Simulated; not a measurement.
# P2Ag2Y, a composed functional: a self-consistent calculation at fixed positions

Program: an electronic-structure code (development build), plane waves with its own PAW datasets. The cell is a known structure type with other elements put in, at an estimated volume. It was generated, and needn't be a real material.

## Input

Lengths are in Å, energies in eV and positions fractional. Keys for the starting density, mixing and convergence are left out.

```yaml
crystal:
  lattice:
    - [0.0, 4.070615, 0.0]
    - [4.070615, 0.0, 0.0]
    - [2.035307, 2.035307, -4.921868]
  atoms:
    - { symbol: P, position: [0.375, 0.375, 0.25] }
    - { symbol: P, position: [0.625, 0.625, 0.75] }
    - { symbol: Ag, position: [0.75, 0.25, 0.5] }
    - { symbol: Ag, position: [0.25, 0.75, 0.5] }
    - { symbol: "Y", position: [0.0, 0.0, 0.0] }
kpoints:
  mp_grid: { grid: [3, 3, 3], shift: [0, 0, 0] }
magnetization:
  spin_polarized: false
scf:
  occupations: { method: methfessel_paxton, width: 0.2783 }
hamiltonian:
  pseudopotentials: { kind: paw }
  xc: { preset: r2scan0, exx: 0.289 }
basis:
  ecutwfc: 500
```

## Result

The hybrid ran on the mesh above. Its free energy and density were then corrected to a 5×5×4 mesh, by adding the change that an r2SCAN run showed between the two meshes.

- Free energy: -20584.1895 eV per cell, -4116.8379 eV per atom (its zero depends on the PAW datasets)
- Valence electrons: 59
- k-points at the start of the run: 6
- Spin: not polarised

Electrons near each atom are the smooth valence density's integral over a sphere (radii in Å: P 1.39, Ag 1.40, Y 1.40). The spheres may overlap, only waves up to 11 Å⁻¹ are summed, and the values aren't ionic charges.

| Atom | Electrons |
|---|---|
| P 1 | 5.04 |
| P 2 | 5.04 |
| Ag 3 | 18.70 |
| Ag 4 | 18.70 |
| Y 5 | 8.77 |

Long-wave Fourier components of the smooth valence density, as its integral over the cell times exp(-iG·r), in electrons:

| h k l | d, Å | Re | Im |
|---|---|---|---|
| 0 0 1 | 4.922 | -24.3 | 0.00 |
| 0 1 0 | 3.762 | 2.73 | 0.00 |
| 0 1 1 | 3.762 | 2.73 | 0.00 |
| 1 0 0 | 3.762 | 2.73 | 0.00 |
| 1 0 1 | 3.762 | 2.73 | 0.00 |
| 1 1 1 | 2.878 | -16.4 | 0.00 |
| 1 -1 0 | 2.878 | -16.4 | 0.00 |
| 0 1 2 | 2.555 | 5.83 | 0.00 |
| 0 1 -1 | 2.555 | 5.83 | 0.00 |
| 1 0 -1 | 2.555 | 5.83 | 0.00 |
| 1 0 2 | 2.555 | 5.83 | 0.00 |
| 1 1 0 | 2.485 | 25.6 | 0.00 |
| 1 1 2 | 2.485 | 25.6 | 0.00 |
| 1 -1 -1 | 2.485 | 25.6 | 0.00 |

This state isn't known to be the ground state.
